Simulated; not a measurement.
# Cd4Tl4Bi4, r2SCAN: a self-consistent calculation at fixed positions

Program: an electronic-structure code (development build), plane waves with its own PAW datasets. The cell is a known structure type with other elements put in, then strained and with its atoms displaced. It was generated, and needn't be a real material.

## Input

Lengths are in Å, energies in eV and positions fractional. Keys for the starting density, mixing and convergence are left out.

```yaml
crystal:
  lattice:
    - [8.504694, 0.021998, 0.124192]
    - [0.013142, 5.076204, -0.003401]
    - [0.129311, -0.005927, 8.782439]
  atoms:
    - { symbol: Cd, position: [0.864801, 0.763391, 0.396989] }
    - { symbol: Cd, position: [0.68748, 0.224585, 0.885333] }
    - { symbol: Cd, position: [0.37275, 0.806407, 0.069619] }
    - { symbol: Cd, position: [0.139733, 0.262558, 0.591263] }
    - { symbol: Tl, position: [0.508546, 0.762898, 0.660682] }
    - { symbol: Tl, position: [0.013086, 0.270033, 0.177111] }
    - { symbol: Tl, position: [0.995064, 0.755359, 0.84013] }
    - { symbol: Tl, position: [0.510946, 0.285418, 0.341289] }
    - { symbol: Bi, position: [0.701746, 0.694714, 0.105252] }
    - { symbol: Bi, position: [0.795928, 0.246017, 0.57544] }
    - { symbol: Bi, position: [0.202337, 0.773266, 0.387201] }
    - { symbol: Bi, position: [0.316868, 0.260445, 0.893586] }
kpoints:
  mp_grid: { grid: [2, 4, 2], shift: [0.0, 0.5, 0.0] }
magnetization:
  spin_polarized: false
scf:
  occupations: { method: gaussian, width: 0.045 }
  lower_state_search: "off"
hamiltonian:
  pseudopotentials: { kind: paw }
  xc: r2scan
basis:
  ecutwfc: 500
```

## Result

- Free energy: -128551.3165 eV per cell, -10712.6097 eV per atom (its zero depends on the PAW datasets)
- Energy extrapolated to zero smearing: -128551.3158 eV per cell
- Valence electrons: 192
- k-points at the start of the run: 8
- Spin: not polarised

Electrons near each atom are the smooth valence density's integral over a sphere (radii in Å: Cd 1.40, Tl 1.40, Bi 1.40). The spheres may overlap, only waves up to 11 Å⁻¹ are summed, and the values aren't ionic charges.

| Atom | Electrons |
|---|---|
| Cd 1 | 18.72 |
| Cd 2 | 18.66 |
| Cd 3 | 18.69 |
| Cd 4 | 18.64 |
| Tl 5 | 11.19 |
| Tl 6 | 11.20 |
| Tl 7 | 11.18 |
| Tl 8 | 11.20 |
| Bi 9 | 12.90 |
| Bi 10 | 12.94 |
| Bi 11 | 12.89 |
| Bi 12 | 12.88 |

Long-wave Fourier components of the smooth valence density, as its integral over the cell times exp(-iG·r), in electrons:

| h k l | d, Å | Re | Im |
|---|---|---|---|
| 0 0 1 | 8.780 | -1.81 | 0.16 |
| 1 0 0 | 8.502 | 2.39 | 4.95 |
| 1 0 1 | 6.199 | -26.9 | -2.89 |
| 1 0 -1 | 6.020 | -25.6 | 2.04 |
| 0 1 0 | 5.076 | 3.64 | -1.38 |
| 0 1 -1 | 4.397 | -26.4 | 1.97 |
| 0 1 1 | 4.392 | 31.3 | 6.82 |
| 0 0 2 | 4.390 | 19.2 | 7.54 |
| 1 1 0 | 4.368 | -1.22 | -6.55 |
| 1 -1 0 | 4.348 | -3.67 | -0.96 |
| 2 0 0 | 4.251 | -14.0 | 3.34 |
| 1 0 2 | 3.948 | -12.3 | 0.94 |
| 1 1 1 | 3.933 | -0.61 | -5.62 |
| 1 -1 1 | 3.922 | -21.5 | -6.82 |

This state isn't known to be the ground state.
